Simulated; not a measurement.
# SiSr, a composed functional: a self-consistent calculation at fixed positions

Program: an electronic-structure code (development build), plane waves with its own PAW datasets. The cell is a known structure type with other elements put in, at an estimated volume. It was generated, and needn't be a real material.

## Input

Lengths are in Å, energies in eV and positions fractional. Keys for the starting density, mixing and convergence are left out.

```yaml
crystal:
  lattice:
    - [0.0, 2.821435, 2.821435]
    - [2.821435, 0.0, 2.821435]
    - [2.821435, 2.821435, 0.0]
  atoms:
    - { symbol: Si, position: [0.5, 0.5, 0.5] }
    - { symbol: Sr, position: [0.0, 0.0, 0.0] }
kpoints:
  mp_grid: { grid: [3, 3, 3], shift: [0, 0, 0] }
magnetization:
  spin_polarized: false
scf:
  occupations: { method: fermi_dirac, width: 0.0743 }
hamiltonian:
  pseudopotentials: { kind: paw }
  xc:
    exchange: pbe
    correlation: pbe
    exx: { coeff: 0.173, omega: 0.287 }
basis:
  ecutwfc: 420
```

## Result

The hybrid ran on the mesh above. Its free energy and density were then corrected to a 6×6×6 mesh, by adding the change that a PBE run showed between the two meshes.

- Free energy: -4180.1781 eV per cell, -2090.0890 eV per atom (its zero depends on the PAW datasets)
- Valence electrons: 14
- k-points at the start of the run: 4
- Spin: not polarised

Electrons near each atom are the smooth valence density's integral over a sphere (radii in Å: Si 1.40, Sr 1.40). The spheres may overlap, only waves up to 11 Å⁻¹ are summed, and the values aren't ionic charges.

| Atom | Electrons |
|---|---|
| Si 1 | 3.24 |
| Sr 2 | 8.35 |

Long-wave Fourier components of the smooth valence density, as its integral over the cell times exp(-iG·r), in electrons:

| h k l | d, Å | Re | Im |
|---|---|---|---|
| 0 0 1 | 3.258 | 3.78 | 0.00 |
| 0 1 0 | 3.258 | 3.78 | 0.00 |
| 1 0 0 | 3.258 | 3.78 | 0.00 |
| 1 1 1 | 3.258 | 3.78 | 0.00 |
| 0 1 1 | 2.821 | 5.13 | 0.00 |
| 1 0 1 | 2.821 | 5.13 | 0.00 |
| 1 1 0 | 2.821 | 5.13 | 0.00 |
| 0 1 -1 | 1.995 | 2.33 | 0.00 |
| 1 0 -1 | 1.995 | 2.33 | 0.00 |
| 1 1 2 | 1.995 | 2.33 | 0.00 |
| 1 2 1 | 1.995 | 2.33 | 0.00 |
| 1 -1 0 | 1.995 | 2.33 | 0.00 |
| 2 1 1 | 1.995 | 2.33 | 0.00 |
| 0 1 2 | 1.701 | 1.56 | 0.00 |

This state isn't known to be the ground state.
